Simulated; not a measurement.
# LuSb2O4Br, revPBE: a self-consistent calculation at fixed positions

Program: an electronic-structure code (development build), plane waves with its own PAW datasets. The cell is a known structure type with other elements put in, at an estimated volume, with no exact symmetry. It was generated, and needn't be a real material.

## Input

Lengths are in Å, energies in eV and positions fractional. Keys for the starting density, mixing and convergence are left out.

```yaml
crystal:
  lattice:
    - [3.80939257, 0.05158198, -0.05072875]
    - [0.05158198, 3.8110534, -0.01159307]
    - [-0.12045585, -0.02752673, 8.83275897]
  atoms:
    - { symbol: Lu, position: [0.026618, 0.982531, 0.003259] }
    - { symbol: Sb, position: [0.52527, 0.514411, 0.734891] }
    - { symbol: Sb, position: [0.479606, 0.542752, 0.245972] }
    - { symbol: O, position: [0.409448, 0.985806, 0.855597] }
    - { symbol: O, position: [0.999354, 0.545265, 0.850904] }
    - { symbol: O, position: [0.507178, 0.037832, 0.141634] }
    - { symbol: O, position: [0.001928, 0.502971, 0.143919] }
    - { symbol: Br, position: [0.01731, 0.916185, 0.511034] }
kpoints:
  mp_grid: { grid: [5, 5, 2], shift: [0.0, 0.0, 0.0] }
magnetization:
  spin_polarized: false
scf:
  occupations: { method: fermi_dirac }
  lower_state_search: "off"
hamiltonian:
  pseudopotentials: { kind: paw }
  xc: revpbe
basis:
  ecutwfc: 420
```

## Result

- Free energy: -32788.4796 eV per cell, -4098.5599 eV per atom (its zero depends on the PAW datasets)
- Energy extrapolated to zero smearing: -32788.4791 eV per cell
- Valence electrons: 86
- k-points at the start of the run: 26
- Spin: not polarised

Electrons near each atom are the smooth valence density's integral over a sphere (radii in Å: Lu 1.40, Sb 1.40, O 0.95, Br 1.40). The spheres may overlap, only waves up to 11 Å⁻¹ are summed, and the values aren't ionic charges.

| Atom | Electrons |
|---|---|
| Lu 1 | 23.37 |
| Sb 2 | 13.02 |
| Sb 3 | 13.18 |
| O 4 | 5.77 |
| O 5 | 5.76 |
| O 6 | 5.79 |
| O 7 | 5.80 |
| Br 8 | 6.08 |

Long-wave Fourier components of the smooth valence density, as its integral over the cell times exp(-iG·r), in electrons:

| h k l | d, Å | Re | Im |
|---|---|---|---|
| 0 0 1 | 8.830 | 30.5 | 0.12 |
| 0 0 2 | 4.415 | -2.21 | -4.25 |
| 0 1 0 | 3.810 | 2.62 | 8.62 |
| 1 0 0 | 3.807 | 3.58 | -5.91 |
| 1 0 -1 | 3.531 | 16.5 | -5.04 |
| 0 1 -1 | 3.505 | 17.1 | 0.80 |
| 0 1 1 | 3.491 | 15.8 | 0.38 |
| 1 0 1 | 3.463 | 15.3 | -3.78 |
| 0 0 3 | 2.943 | -0.12 | -0.73 |
| 1 0 -2 | 2.922 | 33.3 | -4.37 |
| 0 1 -2 | 2.893 | 38.1 | -1.37 |
| 0 1 2 | 2.877 | 33.8 | 1.21 |
| 1 0 2 | 2.846 | 37.5 | -1.20 |
| 1 1 0 | 2.730 | 18.5 | -3.22 |

This state isn't known to be the ground state.
